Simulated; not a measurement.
# La2Ti2O6, a composed functional: a self-consistent calculation at fixed positions

Program: an electronic-structure code (development build), plane waves with its own PAW datasets. The cell is a known structure type with other elements put in, at an estimated volume. It was generated, and needn't be a real material.

## Input

Lengths are in Å, energies in eV and positions fractional. Keys for the starting density, mixing and convergence are left out.

```yaml
crystal:
  lattice:
    - [2.83917441, 1.63919714, 4.6011545]
    - [-2.83917441, 1.63919714, 4.6011545]
    - [0.0, -3.27839328, 4.6011545]
  atoms:
    - { symbol: La, position: [0.25, 0.25, 0.25] }
    - { symbol: La, position: [0.75, 0.75, 0.75] }
    - { symbol: Ti, position: [0.0, 0.0, 0.0] }
    - { symbol: Ti, position: [0.5, 0.5, 0.5] }
    - { symbol: O, position: [0.30786, 0.19204, 0.75] }
    - { symbol: O, position: [0.75, 0.30786, 0.19204] }
    - { symbol: O, position: [0.19204, 0.75, 0.30786] }
    - { symbol: O, position: [0.69214, 0.80796, 0.25] }
    - { symbol: O, position: [0.25, 0.69214, 0.80796] }
    - { symbol: O, position: [0.80796, 0.25, 0.69214] }
kpoints:
  mp_grid: { grid: [4, 4, 4], shift: [0.0, 0.0, 0.0] }
magnetization:
  spin_polarized: false
scf:
  occupations: { method: fermi_dirac }
  lower_state_search: "off"
hamiltonian:
  pseudopotentials: { kind: paw }
  xc: { exchange: { pbe: 0.82, slater: 0.18 }, correlation: pbesol }
basis:
  ecutwfc: 420
```

## Result

- Free energy: -20824.9972 eV per cell, -2082.4997 eV per atom (its zero depends on the PAW datasets)
- Energy extrapolated to zero smearing: -20824.9139 eV per cell
- Valence electrons: 82
- k-points at the start of the run: 14
- Spin: not polarised

Electrons near each atom are the smooth valence density's integral over a sphere (radii in Å: La 1.40, Ti 1.40, O 0.95). The spheres may overlap, only waves up to 11 Å⁻¹ are summed, and the values aren't ionic charges.

| Atom | Electrons |
|---|---|
| La 1 | 8.15 |
| La 2 | 8.15 |
| Ti 3 | 11.67 |
| Ti 4 | 11.67 |
| O 5 | 5.69 |
| O 6 | 5.69 |
| O 7 | 5.69 |
| O 8 | 5.69 |
| O 9 | 5.69 |
| O 10 | 5.69 |

Long-wave Fourier components of the smooth valence density, as the integral over the cell of the density times exp(-iG·r), in electrons:

| h k l | d, Å | Re | Im |
|---|---|---|---|
| 1 1 1 | 4.601 | 0.02 | 0.00 |
| 1 1 0 | 4.005 | 14.6 | 0.00 |
| 0 1 1 | 4.005 | 14.6 | 0.00 |
| 1 0 1 | 4.005 | 14.6 | 0.00 |
| 0 1 -1 | 2.839 | 11.4 | 0.00 |
| 1 0 -1 | 2.839 | 11.4 | 0.00 |
| 1 -1 0 | 2.839 | 11.4 | 0.00 |
| 1 2 1 | 2.825 | 13.6 | 0.00 |
| 2 1 1 | 2.825 | 13.6 | 0.00 |
| 1 1 2 | 2.825 | 13.6 | 0.00 |
| 0 1 2 | 2.416 | -10.5 | 0.00 |
| 0 2 1 | 2.416 | 10.5 | 0.00 |
| 1 2 0 | 2.416 | -10.5 | 0.00 |
| 2 0 1 | 2.416 | -10.5 | 0.00 |

This state isn't known to be the ground state.
